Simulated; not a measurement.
# V2Rh4Sn2, r2SCAN: a self-consistent calculation at fixed positions

Program: an electronic-structure code (development build), plane waves with its own PAW datasets. The cell is strained, with displaced atoms. It was generated, and needn't be a real material.

## Input

Lengths are in Å, energies in eV and positions fractional. Keys for the starting density, mixing and convergence are left out.

```yaml
crystal:
  lattice:
    - [-3.13584, 5.909271, 3.136462]
    - [3.067815, -0.050985, 3.170407]
    - [3.067069, 2.945369, -0.050238]
  atoms:
    - { symbol: V, position: [0.256918, 0.767963, 0.484564] }
    - { symbol: V, position: [0.735205, 0.261964, 0.49238] }
    - { symbol: Rh, position: [0.115183, 0.364719, 0.258939] }
    - { symbol: Rh, position: [0.624269, 0.889043, 0.222096] }
    - { symbol: Rh, position: [0.379898, 0.148005, 0.722969] }
    - { symbol: Rh, position: [0.880982, 0.5909, 0.726821] }
    - { symbol: Sn, position: [0.013007, 0.97585, 0.987864] }
    - { symbol: Sn, position: [0.509302, 0.524583, 0.98964] }
kpoints:
  mp_grid: { grid: [3, 5, 5], shift: [0.5, 0.5, 0.5] }
magnetization:
  spin_polarized: false
scf:
  occupations: { method: cold, width: 0.0601 }
  lower_state_search: "off"
hamiltonian:
  pseudopotentials: { kind: paw }
  xc: r2scan
basis:
  ecutwfc: 500
```

## Result

- Free energy: -43574.5821 eV per cell, -5446.8228 eV per atom (its zero depends on the PAW datasets)
- Energy extrapolated to zero smearing: -43574.5827 eV per cell
- Valence electrons: 122
- k-points at the start of the run: 38
- Spin: not polarised

Electrons near each atom are the smooth valence density's integral over a sphere (radii in Å: V 1.40, Rh 1.40, Sn 1.40). The spheres may overlap, only waves up to 11 Å⁻¹ are summed, and the values aren't ionic charges.

| Atom | Electrons |
|---|---|
| V 1 | 12.26 |
| V 2 | 12.33 |
| Rh 3 | 16.56 |
| Rh 4 | 16.62 |
| Rh 5 | 16.62 |
| Rh 6 | 16.55 |
| Sn 7 | 12.68 |
| Sn 8 | 12.69 |

Long-wave Fourier components of the smooth valence density, as its integral over the cell times exp(-iG·r), in electrons:

| h k l | d, Å | Re | Im |
|---|---|---|---|
| 1 0 0 | 7.099 | -0.95 | 0.24 |
| 0 1 0 | 3.821 | -1.38 | -1.74 |
| 0 1 1 | 3.686 | 4.01 | 1.43 |
| 1 0 1 | 3.620 | -0.60 | 1.64 |
| 1 -1 0 | 3.577 | -2.87 | -3.07 |
| 0 0 1 | 3.573 | -2.35 | -0.14 |
| 2 0 0 | 3.549 | 3.33 | -3.49 |
| 1 1 1 | 3.497 | 1.64 | 0.48 |
| 1 1 0 | 3.186 | -10.5 | -2.94 |
| 1 -1 -1 | 3.084 | -9.92 | 3.74 |
| 2 0 1 | 2.962 | -10.1 | -3.74 |
| 1 0 -1 | 2.886 | -0.46 | 1.95 |
| 2 -1 0 | 2.800 | -1.15 | -5.01 |
| 2 1 1 | 2.778 | 3.90 | 4.85 |

This state isn't known to be the ground state.
